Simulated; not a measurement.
# Ag4Lu, a composed functional: a self-consistent calculation at fixed positions

Program: an electronic-structure code (development build), plane waves with its own PAW datasets. The cell is strained, with displaced atoms. It was generated, and needn't be a real material.

## Input

Lengths are in Å, energies in eV and positions fractional. Keys for the starting density, mixing and convergence are left out.

```yaml
crystal:
  lattice:
    - [-0.026893, 0.118714, 4.424362]
    - [3.558816, -3.297056, 2.095404]
    - [3.364363, 3.07571, -2.138541]
  atoms:
    - { symbol: Ag, position: [0.397381, 0.764993, 0.610546] }
    - { symbol: Ag, position: [0.170453, 0.39691, 0.701992] }
    - { symbol: Ag, position: [0.595718, 0.160004, 0.368981] }
    - { symbol: Ag, position: [0.853932, 0.554292, 0.185143] }
    - { symbol: Lu, position: [0.042929, 0.981472, 0.995519] }
kpoints:
  mp_grid: { grid: [5, 4, 4], shift: [0.5, 0.0, 0.5] }
magnetization:
  spin_polarized: false
scf:
  occupations: { method: fermi_dirac }
  lower_state_search: "off"
hamiltonian:
  pseudopotentials: { kind: paw }
  xc: { exchange: b88, correlation: pbe }
basis:
  ecutwfc: 420
```

## Result

- Free energy: -45202.6633 eV per cell, -9040.5327 eV per atom (its zero depends on the PAW datasets)
- Energy extrapolated to zero smearing: -45202.6319 eV per cell
- Valence electrons: 101
- k-points at the start of the run: 40
- Spin: not polarised

Electrons near each atom are the smooth valence density's integral over a sphere (radii in Å: Ag 1.40, Lu 1.40). The spheres may overlap, only waves up to 11 Å⁻¹ are summed, and the values aren't ionic charges.

| Atom | Electrons |
|---|---|
| Ag 1 | 18.12 |
| Ag 2 | 18.17 |
| Ag 3 | 18.08 |
| Ag 4 | 18.18 |
| Lu 5 | 22.82 |

Long-wave Fourier components of the smooth valence density, as its integral over the cell times exp(-iG·r), in electrons:

| h k l | d, Å | Re | Im |
|---|---|---|---|
| 0 1 0 | 4.887 | 3.09 | 0.56 |
| 0 0 1 | 4.577 | -0.58 | -0.30 |
| 1 0 0 | 3.748 | 10.7 | -6.85 |
| 1 0 -1 | 3.739 | 2.43 | 3.93 |
| 1 1 0 | 3.707 | 1.65 | -2.73 |
| 1 1 -1 | 3.559 | 6.08 | -11.4 |
| 0 1 1 | 3.456 | 5.11 | 1.14 |
| 0 1 -1 | 3.237 | 15.1 | 6.24 |
| 1 -1 -1 | 2.601 | 54.2 | -24.6 |
| 1 -1 0 | 2.554 | -4.94 | -1.63 |
| 1 2 0 | 2.515 | 55.5 | 14.6 |
| 1 1 1 | 2.484 | 14.0 | -3.55 |
| 1 0 1 | 2.452 | 53.1 | 3.25 |
| 1 0 -2 | 2.445 | 16.1 | 3.44 |

This state isn't known to be the ground state.
